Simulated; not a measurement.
# YBaFe2O5, a composed functional: a self-consistent calculation at fixed positions

Program: an electronic-structure code (development build), plane waves with its own PAW datasets. The cell matches entry 4313212 of the Crystallography Open Database, at 1.009 times its volume per atom.

## Input

Lengths are in Å, energies in eV and positions fractional. Keys for the starting density, mixing and convergence are left out.

```yaml
crystal:
  lattice:
    - [3.94537, 0.0, 0.0]
    - [0.0, 3.925449, 0.0]
    - [0.0, 0.0, 7.588413]
  atoms:
    - { symbol: "Y", position: [0.0, 0.0, 0.5] }
    - { symbol: Ba, position: [0.0, 0.0, 0.0] }
    - { symbol: Fe, position: [0.5, 0.5, 0.26399] }
    - { symbol: Fe, position: [0.5, 0.5, 0.73601] }
    - { symbol: O, position: [0.5, 0.5, 0.0] }
    - { symbol: O, position: [0.5, 0.0, 0.3137] }
    - { symbol: O, position: [0.5, 0.0, 0.6863] }
    - { symbol: O, position: [0.0, 0.5, 0.3127] }
    - { symbol: O, position: [0.0, 0.5, 0.6873] }
kpoints:
  mp_grid: { grid: [3, 3, 2], shift: [0, 0, 0] }
magnetization:
  spin_polarized: false
scf:
  occupations: { method: fermi_dirac }
hamiltonian:
  pseudopotentials: { kind: paw }
  xc:
    exchange: pbe
    correlation: pbe
    exx: { coeff: 0.497, omega: 0.252 }
basis:
  ecutwfc: 420
```

## Result

The hybrid ran on the mesh above. Its free energy and density were then corrected to a 5×5×3 mesh, by adding the change that a PBE run showed between the two meshes.

- Free energy: -21608.8203 eV per cell, -2400.9800 eV per atom (its zero depends on the PAW datasets)
- Valence electrons: 83
- k-points at the start of the run: 8
- Spin: not polarised

Electrons near each atom are the smooth valence density's integral over a sphere (radii in Å: Y 1.40, Ba 1.40, Fe 1.40, O 0.95). The spheres may overlap, only waves up to 11 Å⁻¹ are summed, and the values aren't ionic charges.

| Atom | Electrons |
|---|---|
| Y 1 | 8.75 |
| Ba 2 | 7.33 |
| Fe 3 | 15.95 |
| Fe 4 | 15.95 |
| O 5 | 5.69 |
| O 6 | 5.75 |
| O 7 | 5.75 |
| O 8 | 5.77 |
| O 9 | 5.77 |

Long-wave Fourier components of the smooth valence density, as the integral over the cell of the density times exp(-iG·r), in electrons:

| h k l | d, Å | Re | Im |
|---|---|---|---|
| 0 0 1 | 7.588 | -7.03 | 0.00 |
| 1 0 0 | 3.945 | -18.7 | 0.00 |
| 0 1 0 | 3.925 | -18.9 | 0.00 |
| 0 0 2 | 3.794 | -22.9 | 0.00 |
| 1 0 1 | 3.501 | -4.64 | 0.00 |
| 1 0 -1 | 3.501 | -4.64 | 0.00 |
| 0 1 1 | 3.487 | -4.75 | 0.00 |
| 0 1 -1 | 3.487 | -4.75 | 0.00 |
| 1 1 0 | 2.783 | 16.1 | 0.00 |
| 1 -1 0 | 2.783 | 16.1 | 0.00 |
| 1 0 2 | 2.735 | 24.4 | 0.00 |
| 1 0 -2 | 2.735 | 24.4 | 0.00 |
| 0 1 2 | 2.728 | 24.6 | 0.00 |
| 0 1 -2 | 2.728 | 24.6 | 0.00 |

This state isn't known to be the ground state. Spin polarisation was switched off, and a magnetic state may lie much lower.
